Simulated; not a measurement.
# LiRb2F6Ga, r2SCAN: a self-consistent calculation at fixed positions

Program: an electronic-structure code (development build), plane waves with its own PAW datasets. The cell is a known structure type with other elements put in, at an estimated volume. It was generated, and needn't be a real material.

## Input

Lengths are in Å, energies in eV and positions fractional. Keys for the starting density, mixing and convergence are left out.

```yaml
crystal:
  lattice:
    - [3.126179, 5.414699, 0.0]
    - [-3.126179, 5.414699, 0.0]
    - [0.0, 0.0, 5.088734]
  atoms:
    - { symbol: Li, position: [0.0, 0.0, 0.5] }
    - { symbol: Rb, position: [0.3333, 0.3333, 0.2699] }
    - { symbol: Rb, position: [0.6666, 0.6667, 0.7301] }
    - { symbol: F, position: [0.1388, 0.1392, 0.7618] }
    - { symbol: F, position: [0.722, 0.1388, 0.7618] }
    - { symbol: F, position: [0.1392, 0.722, 0.7618] }
    - { symbol: F, position: [0.278, 0.8608, 0.2382] }
    - { symbol: F, position: [0.8608, 0.8612, 0.2382] }
    - { symbol: F, position: [0.8612, 0.278, 0.2382] }
    - { symbol: Ga, position: [0.0, 0.0, 0.0] }
kpoints:
  mp_grid: { grid: [4, 4, 4], shift: [0.0, 0.0, 0.0] }
magnetization:
  spin_polarized: false
scf:
  occupations: { method: gaussian, width: 0.0347 }
  lower_state_search: "off"
hamiltonian:
  pseudopotentials: { kind: paw }
  xc: r2scan
basis:
  ecutwfc: 500
```

## Result

- Free energy: -15422.9091 eV per cell, -1542.2909 eV per atom (its zero depends on the PAW datasets)
- Energy extrapolated to zero smearing: -15422.9091 eV per cell
- Valence electrons: 76
- k-points at the start of the run: 24
- Spin: not polarised

Electrons near each atom are the smooth valence density's integral over a sphere (radii in Å: Li 1.40, Rb 1.40, F 0.96, Ga 1.40). The spheres may overlap, only waves up to 11 Å⁻¹ are summed, and the values aren't ionic charges.

| Atom | Electrons |
|---|---|
| Li 1 | 3.70 |
| Rb 2 | 7.43 |
| Rb 3 | 7.43 |
| F 4 | 6.74 |
| F 5 | 6.74 |
| F 6 | 6.74 |
| F 7 | 6.74 |
| F 8 | 6.74 |
| F 9 | 6.74 |
| Ga 10 | 12.96 |

Long-wave Fourier components of the smooth valence density, as the integral over the cell of the density times exp(-iG·r), in electrons:

| h k l | d, Å | Re | Im |
|---|---|---|---|
| 0 1 0 | 5.415 | 21.4 | 0.00 |
| 1 0 0 | 5.415 | 21.4 | 0.00 |
| 1 1 0 | 5.415 | 21.4 | 0.00 |
| 0 0 1 | 5.089 | 9.85 | 0.00 |
| 0 1 1 | 3.708 | 7.02 | 0.00 |
| 0 1 -1 | 3.708 | 11.7 | 0.00 |
| 1 0 1 | 3.708 | 7.02 | 0.00 |
| 1 0 -1 | 3.708 | 11.7 | 0.00 |
| 1 1 1 | 3.708 | 11.7 | 0.00 |
| 1 1 -1 | 3.708 | 7.02 | 0.00 |
| 1 2 0 | 3.126 | 11.4 | 0.06 |
| 1 -1 0 | 3.126 | 11.4 | 0.06 |
| 2 1 0 | 3.126 | 11.4 | -0.05 |
| 0 2 0 | 2.707 | -6.83 | 0.00 |

This state isn't known to be the ground state.
